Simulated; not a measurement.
# Y2Tl2, PBE: a self-consistent calculation at fixed positions

Program: an electronic-structure code (development build), plane waves with its own PAW datasets. The cell is a slab in vacuum. It was generated, and needn't be a real material.

## Input

Lengths are in Å, energies in eV and positions fractional. Keys for the starting density, mixing and convergence are left out.

```yaml
crystal:
  lattice:
    - [3.686962, 0.0, 0.0]
    - [-0.139961, 3.65048, 0.0]
    - [0.0, 0.0, 18.410729]
  atoms:
    - { symbol: "Y", position: [0.356039, 0.490158, 0.134291] }
    - { symbol: "Y", position: [0.504355, 0.477626, 0.344435] }
    - { symbol: Tl, position: [0.952255, 0.060713, 0.051605] }
    - { symbol: Tl, position: [0.021368, 0.011854, 0.258519] }
kpoints:
  mp_grid: { grid: [5, 5, 1], shift: [0.5, 0.0, 0.0] }
magnetization:
  spin_polarized: false
scf:
  occupations: { method: fermi_dirac }
  lower_state_search: "off"
hamiltonian:
  pseudopotentials: { kind: paw }
  xc: pbe
basis:
  ecutwfc: 420
```

## Result

- Free energy: -30584.4653 eV per cell, -7646.1163 eV per atom (its zero depends on the PAW datasets)
- Energy extrapolated to zero smearing: -30584.3894 eV per cell
- Valence electrons: 48
- k-points at the start of the run: 13
- Spin: not polarised

Electrons near each atom are the smooth valence density's integral over a sphere (radii in Å: Y 1.40, Tl 1.40). The spheres may overlap, only waves up to 11 Å⁻¹ are summed, and the values aren't ionic charges.

| Atom | Electrons |
|---|---|
| Y 1 | 9.00 |
| Y 2 | 8.89 |
| Tl 3 | 11.43 |
| Tl 4 | 11.50 |

Long-wave Fourier components of the smooth valence density, as its integral over the cell times exp(-iG·r), in electrons:

| h k l | d, Å | Re | Im |
|---|---|---|---|
| 0 0 1 | 18.411 | 12.6 | -33.7 |
| 0 0 2 | 9.205 | -7.32 | -6.68 |
| 0 0 3 | 6.137 | 9.36 | -5.03 |
| 0 0 4 | 4.603 | -0.79 | -15.1 |
| 1 0 0 | 3.684 | 6.05 | -3.62 |
| 0 0 5 | 3.682 | -7.07 | -4.32 |
| 0 1 0 | 3.651 | 3.45 | -5.01 |
| 1 0 1 | 3.613 | 3.88 | -3.74 |
| 1 0 -1 | 3.613 | 11.7 | 1.53 |
| 0 1 1 | 3.581 | 3.28 | -3.52 |
| 0 1 -1 | 3.581 | 8.51 | -1.78 |
| 1 0 2 | 3.421 | -2.43 | -2.15 |
| 1 0 -2 | 3.421 | 4.28 | 8.87 |
| 0 1 2 | 3.393 | -0.41 | -4.39 |

This state isn't known to be the ground state.
